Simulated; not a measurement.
# CrAlF5, a composed functional: a self-consistent calculation at fixed positions

Program: an electronic-structure code (development build), plane waves with its own PAW datasets. The cell is a known structure type with other elements put in, then strained and with its atoms displaced. It was generated, and needn't be a real material.

## Input

Lengths are in Å, energies in eV and positions fractional. Keys for the starting density, mixing and convergence are left out.

```yaml
crystal:
  lattice:
    - [0.005179, 0.006853, 3.50964]
    - [3.56034, -3.005913, 1.75421]
    - [3.612191, 3.073607, -1.743587]
  atoms:
    - { symbol: Cr, position: [0.948386, 0.969867, 0.99642] }
    - { symbol: Al, position: [0.064395, 0.486547, 0.468075] }
    - { symbol: F, position: [0.945517, 0.771635, 0.708594] }
    - { symbol: F, position: [0.997034, 0.266809, 0.260927] }
    - { symbol: F, position: [0.478803, 0.483396, 0.477584] }
    - { symbol: F, position: [0.664263, 0.789788, 0.164692] }
    - { symbol: F, position: [0.318079, 0.15103, 0.824075] }
kpoints:
  mp_grid: { grid: [6, 4, 4], shift: [0.5, 0.0, 0.5] }
magnetization:
  spin_polarized: false
scf:
  occupations: { method: fermi_dirac }
  lower_state_search: "off"
hamiltonian:
  pseudopotentials: { kind: paw }
  xc: { exchange: { pbe: 0.87, rpw86: 0.13 }, correlation: vwn5 }
basis:
  ecutwfc: 420
```

## Result

- Free energy: -8053.8985 eV per cell, -1150.5569 eV per atom (its zero depends on the PAW datasets)
- Energy extrapolated to zero smearing: -8053.7526 eV per cell
- Valence electrons: 52
- k-points at the start of the run: 48
- Spin: not polarised

Electrons near each atom are the smooth valence density's integral over a sphere (radii in Å: Cr 1.40, Al 1.40, F 0.96). The spheres may overlap, only waves up to 11 Å⁻¹ are summed, and the values aren't ionic charges.

| Atom | Electrons |
|---|---|
| Cr 1 | 14.11 |
| Al 2 | 6.60 |
| F 3 | 6.84 |
| F 4 | 6.90 |
| F 5 | 6.95 |
| F 6 | 6.83 |
| F 7 | 6.78 |

Long-wave Fourier components of the smooth valence density, as its integral over the cell times exp(-iG·r), in electrons:

| h k l | d, Å | Re | Im |
|---|---|---|---|
| 0 0 1 | 4.684 | 7.96 | -0.89 |
| 0 1 0 | 4.598 | 9.12 | 2.32 |
| 0 1 1 | 3.586 | 16.3 | 6.77 |
| 1 1 0 | 3.156 | 0.92 | 3.52 |
| 1 0 -1 | 3.149 | 3.29 | 3.00 |
| 1 0 0 | 3.045 | 9.48 | 3.73 |
| 0 1 -1 | 3.043 | 19.4 | -2.06 |
| 1 1 -1 | 3.035 | 9.47 | 2.28 |
| 0 0 2 | 2.342 | -1.36 | -0.27 |
| 1 1 1 | 2.335 | -11.0 | -0.37 |
| 1 0 -2 | 2.325 | -10.9 | 2.88 |
| 1 2 0 | 2.309 | -10.8 | 2.58 |
| 1 -1 -1 | 2.308 | -9.66 | -0.01 |
| 0 2 0 | 2.299 | -2.79 | 3.90 |

This state isn't known to be the ground state.
